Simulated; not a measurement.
# Ir3Sn3Yb3, PBE: a self-consistent calculation at fixed positions

Program: an electronic-structure code (development build), plane waves with its own PAW datasets. The cell is a known structure type with other elements put in, then strained and with its atoms displaced. It was generated, and needn't be a real material.

## Input

Lengths are in Å, energies in eV and positions fractional. Keys for the starting density, mixing and convergence are left out.

```yaml
crystal:
  lattice:
    - [7.314993, -0.053799, 0.09423]
    - [-3.704088, 6.429613, -0.108737]
    - [0.05692, -0.042981, 4.457964]
  atoms:
    - { symbol: Ir, position: [0.238956, 0.990016, 0.507024] }
    - { symbol: Ir, position: [0.768178, 0.793422, 0.49239] }
    - { symbol: Ir, position: [0.998306, 0.240311, 0.533437] }
    - { symbol: Sn, position: [0.337336, 0.643731, 0.538783] }
    - { symbol: Sn, position: [0.659342, 0.334179, 0.521267] }
    - { symbol: Yb, position: [0.571757, 0.983058, 0.971388] }
    - { symbol: Yb, position: [0.397039, 0.386462, 0.025043] }
    - { symbol: Yb, position: [0.016398, 0.573464, 0.980602] }
    - { symbol: Sn, position: [0.000299, 0.972764, 0.984045] }
kpoints:
  mp_grid: { grid: [3, 3, 4], shift: [0.0, 0.5, 0.0] }
magnetization:
  spin_polarized: false
scf:
  occupations: { method: fermi_dirac }
  lower_state_search: "off"
hamiltonian:
  pseudopotentials: { kind: paw }
  xc: pbe
basis:
  ecutwfc: 420
```

## Result

- Free energy: -95267.2400 eV per cell, -10585.2489 eV per atom (its zero depends on the PAW datasets)
- Energy extrapolated to zero smearing: -95266.9945 eV per cell
- Valence electrons: 165
- k-points at the start of the run: 19
- Spin: not polarised

Electrons near each atom are the smooth valence density's integral over a sphere (radii in Å: Ir 1.40, Sn 1.40, Yb 1.40). The spheres may overlap, only waves up to 11 Å⁻¹ are summed, and the values aren't ionic charges.

| Atom | Electrons |
|---|---|
| Ir 1 | 15.76 |
| Ir 2 | 15.79 |
| Ir 3 | 15.75 |
| Sn 4 | 12.46 |
| Sn 5 | 12.34 |
| Yb 6 | 22.00 |
| Yb 7 | 22.03 |
| Yb 8 | 22.03 |
| Sn 9 | 12.44 |

Long-wave Fourier components of the smooth valence density, as its integral over the cell times exp(-iG·r), in electrons:

| h k l | d, Å | Re | Im |
|---|---|---|---|
| 0 1 0 | 6.401 | 4.04 | -0.69 |
| 1 -1 0 | 6.389 | 0.83 | 3.28 |
| 1 0 0 | 6.311 | 1.77 | -5.90 |
| 0 0 1 | 4.456 | 8.57 | 10.7 |
| 1 -1 1 | 3.711 | -13.6 | -10.2 |
| 1 -2 0 | 3.709 | 5.21 | 10.5 |
| 0 1 -1 | 3.690 | -6.73 | -2.72 |
| 1 1 0 | 3.663 | -9.07 | 17.7 |
| 1 0 1 | 3.662 | -7.75 | -2.00 |
| 2 -1 0 | 3.656 | -6.88 | -9.82 |
| 0 1 1 | 3.625 | -8.88 | 2.88 |
| 1 0 -1 | 3.619 | -5.84 | -8.07 |
| 1 -1 -1 | 3.602 | -5.72 | 7.02 |
| 0 2 0 | 3.201 | 22.1 | 14.5 |

This state isn't known to be the ground state.
